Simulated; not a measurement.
# Ba2F2Zn2Sb2, a composed functional: a self-consistent calculation at fixed positions

Program: an electronic-structure code (development build), plane waves with its own PAW datasets. The cell is strained, with displaced atoms. It was generated, and needn't be a real material.

## Input

Lengths are in Å, energies in eV and positions fractional. Keys for the starting density, mixing and convergence are left out.

```yaml
crystal:
  lattice:
    - [4.415336, -0.084628, -0.165703]
    - [-0.084628, 4.498677, -0.11843]
    - [-0.365089, -0.260935, 9.741976]
  atoms:
    - { symbol: Ba, position: [0.766843, 0.695694, 0.313337] }
    - { symbol: Ba, position: [0.269701, 0.28189, 0.667135] }
    - { symbol: F, position: [0.227704, 0.713306, 0.486111] }
    - { symbol: F, position: [0.79647, 0.204806, 0.479707] }
    - { symbol: Zn, position: [0.292507, 0.750258, 0.994086] }
    - { symbol: Zn, position: [0.710589, 0.248482, 0.02212] }
    - { symbol: Sb, position: [0.208527, 0.298296, 0.159943] }
    - { symbol: Sb, position: [0.781412, 0.711535, 0.828426] }
kpoints:
  mp_grid: { grid: [3, 3, 1], shift: [0, 0, 0] }
magnetization:
  spin_polarized: false
scf:
  occupations: { method: fermi_dirac }
hamiltonian:
  pseudopotentials: { kind: paw }
  xc:
    exchange: pbe
    correlation: pbe
    exx: { coeff: 0.44, omega: 0.164 }
basis:
  ecutwfc: 420
```

## Result

The hybrid ran on the mesh above. Its free energy and density were then corrected to a 4×4×2 mesh, by adding the change that a PBE run showed between the two meshes.

- Free energy: -33162.8831 eV per cell, -4145.3604 eV per atom (its zero depends on the PAW datasets)
- Valence electrons: 88
- k-points at the start of the run: 5
- Spin: not polarised

Electrons near each atom are the smooth valence density's integral over a sphere (radii in Å: Ba 1.40, F 0.96, Zn 1.40, Sb 1.40). The spheres may overlap, only waves up to 11 Å⁻¹ are summed, and the values aren't ionic charges.

| Atom | Electrons |
|---|---|
| Ba 1 | 7.36 |
| Ba 2 | 7.33 |
| F 3 | 6.75 |
| F 4 | 6.74 |
| Zn 5 | 11.16 |
| Zn 6 | 11.22 |
| Sb 7 | 13.37 |
| Sb 8 | 13.24 |

Long-wave Fourier components of the smooth valence density, as its integral over the cell times exp(-iG·r), in electrons:

| h k l | d, Å | Re | Im |
|---|---|---|---|
| 0 0 1 | 9.710 | 15.6 | -2.59 |
| 0 0 2 | 4.855 | 13.5 | -0.96 |
| 0 1 0 | 4.491 | -8.98 | 0.07 |
| 1 0 0 | 4.403 | 2.81 | 0.03 |
| 0 1 -1 | 4.165 | 9.21 | -1.05 |
| 1 0 -1 | 4.131 | 2.48 | 1.85 |
| 0 1 1 | 3.993 | -13.3 | 1.11 |
| 1 0 1 | 3.900 | -12.3 | -1.44 |
| 1 0 -2 | 3.393 | 16.4 | -3.75 |
| 0 1 -2 | 3.392 | 29.9 | -2.05 |
| 0 0 3 | 3.237 | -5.67 | -6.94 |
| 1 -1 0 | 3.211 | -3.77 | 3.62 |
| 0 1 2 | 3.210 | -20.0 | -0.78 |
| 1 0 2 | 3.144 | -22.8 | -1.47 |

This state isn't known to be the ground state.
